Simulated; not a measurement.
# SiH4, HSE06: a self-consistent calculation at fixed positions

Program: an electronic-structure code (development build), plane waves with its own PAW datasets. The system is an isolated atom, molecule or cluster in a periodic box.

## Input

Lengths are in Å, energies in eV and positions fractional. Keys for the starting density, mixing and convergence are left out.

```yaml
crystal:
  lattice:
    - [12.661796, 0.0, 0.0]
    - [0.0, 12.842912, 0.0]
    - [0.0, 0.0, 12.696753]
  atoms:
    - { symbol: Si, position: [0.525974004, 0.498760267, 0.473032744] }
    - { symbol: H, position: [0.41920485, 0.472994803, 0.490852251] }
    - { symbol: H, position: [0.574128865, 0.413293048, 0.418050684] }
    - { symbol: H, position: [0.58079515, 0.495443025, 0.581949316] }
    - { symbol: H, position: [0.543872517, 0.586706952, 0.423806841] }
kpoints:
  mp_grid: { grid: [1, 1, 1], shift: [0, 0, 0] }
magnetization:
  spin_polarized: true
scf:
  occupations: { method: cold, width: 0.0468 }
hamiltonian:
  pseudopotentials: { kind: paw }
  xc: hse06
total_charge: 1
basis:
  ecutwfc: 420
```

## Result

- Free energy: -688.9710 eV per cell, -137.7942 eV per atom (its zero depends on the PAW datasets)
- Valence electrons: 7
- k-points at the start of the run: 1
- Spin: collinear
- Total spin moment of the cell: about -1.0 μB

Electrons near each atom are the smooth valence density's integral over a sphere (radii in Å: Si 1.40, H 0.66). The spheres may overlap, only waves up to 11 Å⁻¹ are summed, and the values aren't ionic charges. The spin moments are the program's own, from other spheres that don't overlap.

| Atom | Electrons | Spin moment, μB |
|---|---|---|
| Si 1 | 4.06 | -0.01 |
| H 2 | 0.74 | -0.03 |
| H 3 | 0.68 | -0.13 |
| H 4 | 0.52 | -0.39 |
| H 5 | 0.82 | 0.01 |

Long-wave Fourier components of the smooth valence density, as its integral over the cell times exp(-iG·r), in electrons:

| h k l | d, Å | Re | Im |
|---|---|---|---|
| 0 1 0 | 12.843 | -6.45 | -0.18 |
| 0 0 1 | 12.697 | -6.39 | -1.12 |
| 1 0 0 | 12.662 | -6.34 | 1.07 |
| 0 1 1 | 9.029 | 5.92 | 1.13 |
| 0 1 -1 | 9.029 | 5.87 | -0.78 |
| 1 1 0 | 9.017 | 5.85 | -0.82 |
| 1 -1 0 | 9.017 | 5.82 | -1.07 |
| 1 0 1 | 8.966 | 6.01 | 0.13 |
| 1 0 -1 | 8.966 | 5.56 | -1.95 |
| 1 1 1 | 7.351 | -5.55 | -0.24 |
| 1 1 -1 | 7.351 | -5.13 | 1.59 |
| 1 -1 1 | 7.351 | -5.47 | 0.05 |
| 1 -1 -1 | 7.351 | -5.19 | 1.78 |
| 0 2 0 | 6.421 | 5.00 | 0.34 |

This state isn't known to be the ground state.
